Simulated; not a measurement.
# Rh2Zr2, a composed functional: a self-consistent calculation at fixed positions

Program: an electronic-structure code (development build), plane waves with its own PAW datasets. The cell is strained, with displaced atoms. It was generated, and needn't be a real material.

## Input

Lengths are in Å, energies in eV and positions fractional. Keys for the starting density, mixing and convergence are left out.

```yaml
crystal:
  lattice:
    - [3.323187, 0.006641, -3.320308]
    - [0.003322, 3.321909, -0.003319]
    - [3.325758, 4.0e-06, 3.322879]
  atoms:
    - { symbol: Rh, position: [0.007327, 0.987117, 0.005103], spin: 1.0 }
    - { symbol: Rh, position: [0.521124, 0.920801, 0.497323], spin: 1.0 }
    - { symbol: Zr, position: [0.981589, 0.481167, 0.490224] }
    - { symbol: Zr, position: [0.51635, 0.489424, 0.012576] }
kpoints:
  mp_grid: { grid: [2, 3, 2], shift: [0, 0, 0] }
magnetization:
  spin_polarized: true
scf:
  occupations: { method: fermi_dirac }
hamiltonian:
  pseudopotentials: { kind: paw }
  xc: { exchange: pbe, correlation: pbe, exx: { coeff: 0.253 } }
basis:
  ecutwfc: 420
```

## Result

The hybrid ran on the mesh above. Its free energy and density were then corrected to a 4×5×4 mesh, by adding the change that a PBE run showed between the two meshes.

- Free energy: -21183.3931 eV per cell, -5295.8483 eV per atom (its zero depends on the PAW datasets)
- Valence electrons: 58
- k-points at the start of the run: 8
- Spin: collinear
- Total spin moment of the cell: about -0.2 μB

Electrons near each atom are the smooth valence density's integral over a sphere (radii in Å: Rh 1.40, Zr 1.40). The spheres may overlap, only waves up to 11 Å⁻¹ are summed, and the values aren't ionic charges. The spin moments are the program's own, from other spheres that don't overlap.

| Atom | Electrons | Spin moment, μB |
|---|---|---|
| Rh 1 | 16.37 | 0.00 |
| Rh 2 | 16.41 | -0.03 |
| Zr 3 | 9.98 | -0.04 |
| Zr 4 | 9.95 | -0.04 |

Long-wave Fourier components of the smooth valence density, as its integral over the cell times exp(-iG·r), in electrons:

| h k l | d, Å | Re | Im |
|---|---|---|---|
| 0 0 1 | 4.701 | -0.02 | -1.92 |
| 1 0 0 | 4.698 | 0.10 | 3.12 |
| 1 0 1 | 3.325 | 10.4 | -2.26 |
| 0 1 0 | 3.322 | 8.85 | 5.35 |
| 1 0 -1 | 3.322 | 10.1 | -2.12 |
| 1 1 0 | 2.716 | 0.79 | -4.58 |
| 0 1 -1 | 2.713 | 1.12 | -3.91 |
| 0 1 1 | 2.713 | 1.20 | -3.41 |
| 1 -1 0 | 2.709 | 1.76 | 3.73 |
| 1 1 1 | 2.352 | 24.1 | 3.86 |
| 1 1 -1 | 2.351 | 24.3 | 4.28 |
| 0 0 2 | 2.351 | 24.9 | -0.40 |
| 2 0 0 | 2.349 | 24.4 | -2.85 |
| 1 -1 1 | 2.348 | 23.1 | -6.87 |

This state isn't known to be the ground state.
